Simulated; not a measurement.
# Sb2B4O8S2, r2SCAN: a self-consistent calculation at fixed positions

Program: an electronic-structure code (development build), plane waves with its own PAW datasets. The cell is a known structure type with other elements put in, at an estimated volume. It was generated, and needn't be a real material.

## Input

Lengths are in Å, energies in eV and positions fractional. Keys for the starting density, mixing and convergence are left out.

```yaml
crystal:
  lattice:
    - [4.544477, 0.0, 0.0]
    - [-1.68859, 6.38968, 0.0]
    - [-0.654427, -0.554657, 7.274261]
  atoms:
    - { symbol: Sb, position: [0.3818, 0.5996, 0.29303] }
    - { symbol: Sb, position: [0.6182, 0.4004, 0.70697] }
    - { symbol: B, position: [0.024, 0.95, 0.288] }
    - { symbol: B, position: [0.976, 0.05, 0.712] }
    - { symbol: O, position: [0.35, 0.967, 0.2961] }
    - { symbol: O, position: [0.65, 0.033, 0.7039] }
    - { symbol: S, position: [0.537, 0.249, 0.0955] }
    - { symbol: S, position: [0.463, 0.751, 0.9045] }
    - { symbol: O, position: [0.826, 0.743, 0.2816] }
    - { symbol: O, position: [0.174, 0.257, 0.7184] }
    - { symbol: B, position: [0.61, 0.172, 0.278] }
    - { symbol: B, position: [0.39, 0.828, 0.722] }
    - { symbol: O, position: [0.581, 0.346, 0.4222] }
    - { symbol: O, position: [0.419, 0.654, 0.5778] }
    - { symbol: O, position: [0.911, 0.13, 0.293] }
    - { symbol: O, position: [0.089, 0.87, 0.707] }
kpoints:
  mp_grid: { grid: [4, 3, 3], shift: [0.5, 0.0, 0.0] }
magnetization:
  spin_polarized: false
scf:
  occupations: { method: fermi_dirac }
  lower_state_search: "off"
hamiltonian:
  pseudopotentials: { kind: paw }
  xc: r2scan
basis:
  ecutwfc: 500
```

## Result

- Free energy: -19984.3238 eV per cell, -1249.0202 eV per atom (its zero depends on the PAW datasets)
- Energy extrapolated to zero smearing: -19984.2236 eV per cell
- Valence electrons: 102
- k-points at the start of the run: 18
- Spin: not polarised

Electrons near each atom are the smooth valence density's integral over a sphere (radii in Å: Sb 1.40, B 1.15, O 0.95, S 1.32). The spheres may overlap, only waves up to 11 Å⁻¹ are summed, and the values aren't ionic charges.

| Atom | Electrons |
|---|---|
| Sb 1 | 12.94 |
| Sb 2 | 12.94 |
| B 3 | 4.60 |
| B 4 | 4.60 |
| O 5 | 5.88 |
| O 6 | 5.88 |
| S 7 | 5.78 |
| S 8 | 5.78 |
| O 9 | 5.86 |
| O 10 | 5.86 |
| B 11 | 4.81 |
| B 12 | 4.81 |
| O 13 | 5.78 |
| O 14 | 5.78 |
| O 15 | 5.97 |
| O 16 | 5.97 |

Long-wave Fourier components of the smooth valence density, as its integral over the cell times exp(-iG·r), in electrons:

| h k l | d, Å | Re | Im |
|---|---|---|---|
| 0 0 1 | 7.274 | -19.2 | 0.00 |
| 0 1 0 | 6.371 | -2.14 | 0.00 |
| 0 1 -1 | 4.984 | -2.36 | 0.00 |
| 0 1 1 | 4.622 | 10.9 | 0.00 |
| 1 0 0 | 4.369 | -25.0 | 0.00 |
| 1 -1 0 | 4.144 | 6.49 | 0.00 |
| 1 0 -1 | 3.934 | 6.58 | 0.00 |
| 1 -1 -1 | 3.682 | -9.73 | 0.00 |
| 0 0 2 | 3.637 | -40.7 | 0.00 |
| 1 0 1 | 3.582 | 1.91 | 0.00 |
| 1 -1 1 | 3.524 | 2.66 | 0.00 |
| 0 1 -2 | 3.267 | -0.68 | 0.00 |
| 1 1 0 | 3.231 | 27.5 | 0.00 |
| 0 2 0 | 3.186 | -4.34 | 0.00 |

This state isn't known to be the ground state.
